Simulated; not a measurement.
# H2Cl, Hartree-Fock: a self-consistent calculation at fixed positions

Program: an electronic-structure code (development build), plane waves with its own PAW datasets. The cell is a crystal's, with a point defect. It was generated, and needn't be a real material.

## Input

Lengths are in Å, energies in eV and positions fractional. Keys for the starting density, mixing and convergence are left out.

```yaml
crystal:
  lattice:
    - [-2.72784, 0.021667, 2.761742]
    - [2.759892, -0.01767, 2.793794]
    - [-0.039337, 5.567969, 0.003997]
  atoms:
    - { symbol: H, position: [0.017018, 0.0063, 0.004668] }
    - { symbol: H, position: [0.49813, 0.515938, 0.492594] }
    - { symbol: Cl, position: [0.496552, 0.508212, 0.000631] }
kpoints:
  mp_grid: { grid: [3, 3, 2], shift: [0, 0, 0] }
magnetization:
  spin_polarized: false
scf:
  occupations: { method: cold, width: 0.1142 }
hamiltonian:
  pseudopotentials: { kind: paw }
  xc: hf
basis:
  ecutwfc: 420
```

## Result

The hybrid ran on the mesh above. Its free energy and density were then corrected to a 5×5×3 mesh, by adding the change that a PBE run showed between the two meshes.

- Free energy: -1087.3561 eV per cell, -362.4520 eV per atom (its zero depends on the PAW datasets)
- Valence electrons: 9
- k-points at the start of the run: 10
- Spin: not polarised

Electrons near each atom are the smooth valence density's integral over a sphere (radii in Å: H 0.66, Cl 1.28). The spheres may overlap, only waves up to 11 Å⁻¹ are summed, and the values aren't ionic charges.

| Atom | Electrons |
|---|---|
| H 1 | 0.20 |
| H 2 | 0.32 |
| Cl 3 | 6.00 |

Long-wave Fourier components of the smooth valence density, as its integral over the cell times exp(-iG·r), in electrons:

| h k l | d, Å | Re | Im |
|---|---|---|---|
| 0 0 1 | 5.567 | 5.66 | -0.07 |
| 0 1 0 | 3.927 | -4.88 | 0.29 |
| 1 0 0 | 3.881 | -4.84 | -0.17 |
| 0 1 -1 | 3.223 | -2.99 | 0.11 |
| 1 0 1 | 3.201 | -2.96 | -0.09 |
| 0 1 1 | 3.195 | -2.95 | 0.17 |
| 1 0 -1 | 3.167 | -2.92 | -0.15 |
| 0 0 2 | 2.784 | 3.70 | 0.00 |
| 1 1 0 | 2.778 | 3.62 | -0.17 |
| 1 -1 0 | 2.744 | 3.54 | 0.23 |
| 1 1 1 | 2.487 | 2.27 | -0.11 |
| 1 1 -1 | 2.484 | 2.27 | -0.04 |
| 1 -1 1 | 2.475 | 2.25 | 0.08 |
| 1 -1 -1 | 2.447 | 2.19 | 0.15 |

This state isn't known to be the ground state.
